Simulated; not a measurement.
# O2K2H, a composed functional: a self-consistent calculation at fixed positions

Program: an electronic-structure code (development build), plane waves with its own PAW datasets. The cell is a known structure type with other elements put in, then strained and with its atoms displaced. It was generated, and needn't be a real material.

## Input

Lengths are in Å, energies in eV and positions fractional. Keys for the starting density, mixing and convergence are left out.

```yaml
crystal:
  lattice:
    - [0.006873, 3.632224, 0.063203]
    - [3.631816, 0.006873, -0.022376]
    - [1.857785, 1.710971, -6.038638]
  atoms:
    - { symbol: O, position: [0.124104, 0.09428, 0.751363] }
    - { symbol: O, position: [0.845827, 0.844651, 0.288966] }
    - { symbol: K, position: [0.334194, 0.278452, 0.329654] }
    - { symbol: K, position: [0.685916, 0.699888, 0.671894] }
    - { symbol: H, position: [0.042294, 0.978784, 0.021464] }
kpoints:
  mp_grid: { grid: [5, 5, 3], shift: [0.0, 0.0, 0.0] }
magnetization:
  spin_polarized: false
scf:
  occupations: { method: fermi_dirac }
  lower_state_search: "off"
hamiltonian:
  pseudopotentials: { kind: paw }
  xc: { exchange: { b88: 0.14, rpbe: 0.86 }, correlation: pbe }
basis:
  ecutwfc: 420
```

## Result

- Free energy: -4235.6325 eV per cell, -847.1265 eV per atom (its zero depends on the PAW datasets)
- Energy extrapolated to zero smearing: -4235.5227 eV per cell
- Valence electrons: 31
- k-points at the start of the run: 38
- Spin: not polarised

Electrons near each atom are the smooth valence density's integral over a sphere (radii in Å: O 0.95, K 1.40, H 0.66). The spheres may overlap, only waves up to 11 Å⁻¹ are summed, and the values aren't ionic charges.

| Atom | Electrons |
|---|---|
| O 1 | 5.46 |
| O 2 | 5.49 |
| K 3 | 7.98 |
| K 4 | 8.02 |
| H 5 | 0.44 |

Long-wave Fourier components of the smooth valence density, as its integral over the cell times exp(-iG·r), in electrons:

| h k l | d, Å | Re | Im |
|---|---|---|---|
| 0 0 1 | 6.056 | -7.69 | 0.09 |
| 1 0 0 | 3.512 | 1.77 | 0.79 |
| 0 1 1 | 3.491 | -1.72 | -0.15 |
| 0 1 0 | 3.467 | 4.65 | 1.24 |
| 1 0 1 | 3.444 | 0.81 | -0.02 |
| 0 0 2 | 3.028 | -13.8 | 2.16 |
| 1 0 -1 | 2.748 | 2.89 | -2.12 |
| 0 1 2 | 2.717 | 2.06 | 0.88 |
| 0 1 -1 | 2.683 | 3.09 | -1.25 |
| 1 0 2 | 2.653 | 2.82 | 0.16 |
| 1 1 1 | 2.573 | 16.4 | 1.15 |
| 1 -1 0 | 2.562 | 16.6 | -2.03 |
| 1 -1 -1 | 2.389 | -3.34 | 0.15 |
| 1 1 0 | 2.382 | -6.20 | -0.26 |

This state isn't known to be the ground state.
